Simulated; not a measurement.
# Tl3La, a composed functional: a self-consistent calculation at fixed positions

Program: an electronic-structure code (development build), plane waves with its own PAW datasets. The cell is a known structure type with other elements put in, then strained and with its atoms displaced. It was generated, and needn't be a real material.

## Input

Lengths are in Å, energies in eV and positions fractional. Keys for the starting density, mixing and convergence are left out.

```yaml
crystal:
  lattice:
    - [4.736878, -0.066052, -0.020065]
    - [-0.066052, 4.866864, -0.006521]
    - [-0.020065, -0.006521, 4.827712]
  atoms:
    - { symbol: Tl, position: [0.012009, 0.514236, 0.472802] }
    - { symbol: Tl, position: [0.511397, 0.001586, 0.542607] }
    - { symbol: Tl, position: [0.503085, 0.502037, 0.000556] }
    - { symbol: La, position: [0.998706, 0.001089, 0.998145] }
kpoints:
  mp_grid: { grid: [2, 2, 2], shift: [0, 0, 0] }
magnetization:
  spin_polarized: false
scf:
  occupations: { method: fermi_dirac }
hamiltonian:
  pseudopotentials: { kind: paw }
  xc:
    exchange: pbe
    correlation: pbe
    exx: { coeff: 0.352, omega: 0.224 }
basis:
  ecutwfc: 420
```

## Result

The hybrid ran on the mesh above. Its free energy and density were then corrected to a 4×4×4 mesh, by adding the change that a PBE run showed between the two meshes.

- Free energy: -40605.4237 eV per cell, -10151.3559 eV per atom (its zero depends on the PAW datasets)
- Valence electrons: 50
- k-points at the start of the run: 8
- Spin: not polarised

Electrons near each atom are the smooth valence density's integral over a sphere (radii in Å: Tl 1.40, La 1.40). The spheres may overlap, only waves up to 11 Å⁻¹ are summed, and the values aren't ionic charges.

| Atom | Electrons |
|---|---|
| Tl 1 | 11.32 |
| Tl 2 | 11.34 |
| Tl 3 | 11.33 |
| La 4 | 8.19 |

Long-wave Fourier components of the smooth valence density, as its integral over the cell times exp(-iG·r), in electrons:

| h k l | d, Å | Re | Im |
|---|---|---|---|
| 0 1 0 | 4.865 | -2.80 | 0.87 |
| 0 0 1 | 4.828 | -2.36 | 0.99 |
| 1 0 0 | 4.735 | -2.89 | 0.21 |
| 1 -1 0 | 3.441 | -3.09 | 0.40 |
| 0 1 -1 | 3.432 | -3.12 | -4.07 |
| 0 1 1 | 3.422 | -2.84 | 2.97 |
| 1 0 -1 | 3.395 | -3.03 | 3.54 |
| 1 0 1 | 3.366 | -3.53 | -3.05 |
| 1 1 0 | 3.348 | -2.98 | 1.66 |
| 1 -1 -1 | 2.808 | 22.4 | 0.30 |
| 1 -1 1 | 2.797 | 22.1 | -0.86 |
| 1 1 -1 | 2.761 | 21.7 | -1.12 |
| 1 1 1 | 2.741 | 21.5 | -2.27 |
| 0 2 0 | 2.433 | 18.3 | -1.21 |

This state isn't known to be the ground state.
